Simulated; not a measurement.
# Ga10Tl6, PBE: a self-consistent calculation at fixed positions

Program: an electronic-structure code (development build), plane waves with its own PAW datasets. The cell is a known structure type with other elements put in, then strained and with its atoms displaced. It was generated, and needn't be a real material.

## Input

Lengths are in Å, energies in eV and positions fractional. Keys for the starting density, mixing and convergence are left out.

```yaml
crystal:
  lattice:
    - [8.087089, -0.090988, 0.098945]
    - [-4.122343, 7.0975, -0.129625]
    - [0.072597, -0.067906, 6.235281]
  atoms:
    - { symbol: Ga, position: [0.366926, 0.706843, 0.030463] }
    - { symbol: Ga, position: [0.651955, 0.284336, 0.504477] }
    - { symbol: Ga, position: [0.669679, 0.353921, 0.954679] }
    - { symbol: Ga, position: [0.299294, 0.647108, 0.454423] }
    - { symbol: Ga, position: [0.225408, 0.03562, 0.27579] }
    - { symbol: Ga, position: [0.202134, 0.223586, 0.698414] }
    - { symbol: Ga, position: [0.004878, 0.25387, 0.304136] }
    - { symbol: Ga, position: [0.761837, 0.960244, 0.722119] }
    - { symbol: Ga, position: [0.741269, 0.769702, 0.271826] }
    - { symbol: Ga, position: [0.987729, 0.785801, 0.760362] }
    - { symbol: Tl, position: [0.586389, 0.010844, 0.232627] }
    - { symbol: Tl, position: [0.573312, 0.592534, 0.738799] }
    - { symbol: Tl, position: [0.98252, 0.556212, 0.26156] }
    - { symbol: Tl, position: [0.383073, 0.005224, 0.731618] }
    - { symbol: Tl, position: [0.363549, 0.382328, 0.20811] }
    - { symbol: Tl, position: [0.978662, 0.403074, 0.756161] }
kpoints:
  mp_grid: { grid: [3, 3, 3], shift: [0.0, 0.0, 0.5] }
magnetization:
  spin_polarized: false
scf:
  occupations: { method: methfessel_paxton, width: 0.0517 }
  lower_state_search: "off"
hamiltonian:
  pseudopotentials: { kind: paw }
  xc: pbe
basis:
  ecutwfc: 420
```

## Result

- Free energy: -106488.5919 eV per cell, -6655.5370 eV per atom (its zero depends on the PAW datasets)
- Energy extrapolated to zero smearing: -106488.5920 eV per cell
- Valence electrons: 208
- k-points at the start of the run: 14
- Spin: not polarised

Electrons near each atom are the smooth valence density's integral over a sphere (radii in Å: Ga 1.40, Tl 1.40). The spheres may overlap, only waves up to 11 Å⁻¹ are summed, and the values aren't ionic charges.

| Atom | Electrons |
|---|---|
| Ga 1 | 12.01 |
| Ga 2 | 12.02 |
| Ga 3 | 11.96 |
| Ga 4 | 12.00 |
| Ga 5 | 11.85 |
| Ga 6 | 11.80 |
| Ga 7 | 11.97 |
| Ga 8 | 11.81 |
| Ga 9 | 11.71 |
| Ga 10 | 11.77 |
| Tl 11 | 11.48 |
| Tl 12 | 11.42 |
| Tl 13 | 11.46 |
| Tl 14 | 11.42 |
| Tl 15 | 11.46 |
| Tl 16 | 11.42 |

Long-wave Fourier components of the smooth valence density, as its integral over the cell times exp(-iG·r), in electrons:

| h k l | d, Å | Re | Im |
|---|---|---|---|
| 1 -1 0 | 7.081 | -6.73 | 4.71 |
| 0 1 0 | 7.049 | -6.38 | -5.17 |
| 1 0 0 | 6.947 | -8.09 | -1.38 |
| 0 0 1 | 6.233 | -11.0 | -1.43 |
| 1 -1 1 | 4.753 | 10.1 | 1.41 |
| 0 1 -1 | 4.721 | -4.80 | 4.53 |
| 1 0 1 | 4.661 | -17.9 | 5.75 |
| 0 1 1 | 4.620 | -6.54 | 11.3 |
| 1 0 -1 | 4.618 | 0.89 | 0.59 |
| 1 -1 -1 | 4.607 | -11.1 | -9.91 |
| 1 -2 0 | 4.102 | 16.9 | -9.72 |
| 2 -1 0 | 4.042 | 4.54 | -3.71 |
| 1 1 0 | 4.025 | -7.23 | -6.18 |
| 2 -2 0 | 3.540 | 0.96 | 3.88 |

This state isn't known to be the ground state.
